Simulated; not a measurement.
# Br7PdHg2Rb2, r2SCAN: a self-consistent calculation at fixed positions

Program: an electronic-structure code (development build), plane waves with its own PAW datasets. The cell is a crystal's, with a point defect. It was generated, and needn't be a real material.

## Input

Lengths are in Å, energies in eV and positions fractional. Keys for the starting density, mixing and convergence are left out.

```yaml
crystal:
  lattice:
    - [6.048759, 3.567966, 0.033742]
    - [5.94082, -3.387707, -0.021505]
    - [3.449244, -0.023162, -9.564991]
  atoms:
    - { symbol: Br, position: [0.895245, 0.908087, 0.665903] }
    - { symbol: Br, position: [0.116721, 0.088905, 0.28966] }
    - { symbol: Pd, position: [0.025414, 0.03792, 0.999135] }
    - { symbol: Br, position: [0.353453, 0.385521, 0.501628] }
    - { symbol: Br, position: [0.639385, 0.708864, 0.474121] }
    - { symbol: Br, position: [0.895961, 0.372574, 0.893543] }
    - { symbol: Br, position: [0.123812, 0.641675, 0.111317] }
    - { symbol: Br, position: [0.351893, 0.883011, 0.88412] }
    - { symbol: Hg, position: [0.15986, 0.096111, 0.589885] }
    - { symbol: Hg, position: [0.846899, 0.88761, 0.413988] }
    - { symbol: Rb, position: [0.404449, 0.401599, 0.84301] }
    - { symbol: Rb, position: [0.63639, 0.542748, 0.167336] }
kpoints:
  mp_grid: { grid: [3, 3, 2], shift: [0.5, 0.5, 0.5] }
magnetization:
  spin_polarized: false
scf:
  occupations: { method: gaussian, width: 0.1843 }
  lower_state_search: "off"
hamiltonian:
  pseudopotentials: { kind: paw }
  xc: r2scan
basis:
  ecutwfc: 500
```

## Result

- Free energy: -60754.5901 eV per cell, -5062.8825 eV per atom (its zero depends on the PAW datasets)
- Energy extrapolated to zero smearing: -60754.5436 eV per cell
- Valence electrons: 125
- k-points at the start of the run: 9
- Spin: not polarised

Electrons near each atom are the smooth valence density's integral over a sphere (radii in Å: Br 1.40, Pd 1.40, Hg 1.40, Rb 1.40). The spheres may overlap, only waves up to 11 Å⁻¹ are summed, and the values aren't ionic charges.

| Atom | Electrons |
|---|---|
| Br 1 | 6.09 |
| Br 2 | 6.04 |
| Pd 3 | 17.97 |
| Br 4 | 6.04 |
| Br 5 | 6.36 |
| Br 6 | 6.61 |
| Br 7 | 6.19 |
| Br 8 | 6.44 |
| Hg 9 | 18.43 |
| Hg 10 | 18.70 |
| Rb 11 | 7.46 |
| Rb 12 | 7.47 |

Long-wave Fourier components of the smooth valence density, as its integral over the cell times exp(-iG·r), in electrons:

| h k l | d, Å | Re | Im |
|---|---|---|---|
| 0 0 1 | 9.568 | -9.37 | 2.71 |
| 1 0 0 | 6.011 | 31.6 | -7.33 |
| 0 1 0 | 5.830 | 30.8 | 1.32 |
| 1 1 1 | 5.790 | 29.3 | -12.3 |
| 1 1 0 | 5.639 | 17.6 | -10.5 |
| 1 0 1 | 5.521 | 16.8 | -8.54 |
| 0 1 1 | 5.456 | -0.64 | -1.34 |
| 0 0 2 | 4.784 | 29.3 | 4.63 |
| 1 0 -1 | 4.745 | -13.1 | -3.18 |
| 0 1 -1 | 4.608 | -26.7 | -9.14 |
| 1 1 2 | 4.470 | -11.2 | -5.49 |
| 1 1 -1 | 4.267 | 12.3 | -11.0 |
| 0 1 2 | 4.096 | 11.9 | 1.06 |
| 1 0 2 | 4.090 | 0.79 | -7.46 |

This state isn't known to be the ground state.
